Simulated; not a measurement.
# Tl4As2, PBE: a self-consistent calculation at fixed positions

Program: an electronic-structure code (development build), plane waves with its own PAW datasets. The cell is a known structure type with other elements put in, at an estimated volume. It was generated, and needn't be a real material.

## Input

Lengths are in Å, energies in eV and positions fractional. Keys for the starting density, mixing and convergence are left out.

```yaml
crystal:
  lattice:
    - [0.0, 4.451891, 0.0]
    - [4.451891, 0.0, 0.0]
    - [2.225945, 2.225945, -7.342209]
  atoms:
    - { symbol: Tl, position: [0.416, 0.416, 0.168] }
    - { symbol: Tl, position: [0.166, 0.666, 0.668] }
    - { symbol: Tl, position: [0.334, 0.834, 0.332] }
    - { symbol: Tl, position: [0.584, 0.584, 0.832] }
    - { symbol: As, position: [0.0, 0.0, 0.0] }
    - { symbol: As, position: [0.75, 0.25, 0.5] }
kpoints:
  mp_grid: { grid: [4, 4, 3], shift: [0.0, 0.0, 0.5] }
magnetization:
  spin_polarized: false
scf:
  occupations: { method: gaussian, width: 0.0133 }
  lower_state_search: "off"
hamiltonian:
  pseudopotentials: { kind: paw }
  xc: pbe
basis:
  ecutwfc: 420
```

## Result

- Free energy: -55481.3982 eV per cell, -9246.8997 eV per atom (its zero depends on the PAW datasets)
- Energy extrapolated to zero smearing: -55481.3976 eV per cell
- Valence electrons: 82
- k-points at the start of the run: 17
- Spin: not polarised

Electrons near each atom are the smooth valence density's integral over a sphere (radii in Å: Tl 1.40, As 1.40). The spheres may overlap, only waves up to 11 Å⁻¹ are summed, and the values aren't ionic charges.

| Atom | Electrons |
|---|---|
| Tl 1 | 11.63 |
| Tl 2 | 11.63 |
| Tl 3 | 11.63 |
| Tl 4 | 11.63 |
| As 5 | 13.73 |
| As 6 | 13.73 |

Long-wave Fourier components of the smooth valence density, as its integral over the cell times exp(-iG·r), in electrons:

| h k l | d, Å | Re | Im |
|---|---|---|---|
| 0 1 0 | 4.260 | -3.85 | 3.85 |
| 0 1 1 | 4.260 | -3.85 | -3.85 |
| 1 0 0 | 4.260 | -3.85 | -3.85 |
| 1 0 1 | 4.260 | -3.85 | 3.85 |
| 0 0 2 | 3.671 | 5.54 | 0.00 |
| 1 0 2 | 3.293 | 10.8 | 10.8 |
| 0 1 2 | 3.293 | 10.8 | -10.8 |
| 0 1 -1 | 3.293 | 10.8 | 10.8 |
| 1 0 -1 | 3.293 | 10.8 | -10.8 |
| 1 1 0 | 2.893 | 32.5 | 0.00 |
| 1 1 2 | 2.893 | 32.5 | 0.00 |
| 1 -1 1 | 2.893 | 32.5 | 0.00 |
| 1 -1 -1 | 2.893 | 32.5 | 0.00 |
| 1 0 3 | 2.451 | 17.9 | -17.9 |

This state isn't known to be the ground state.
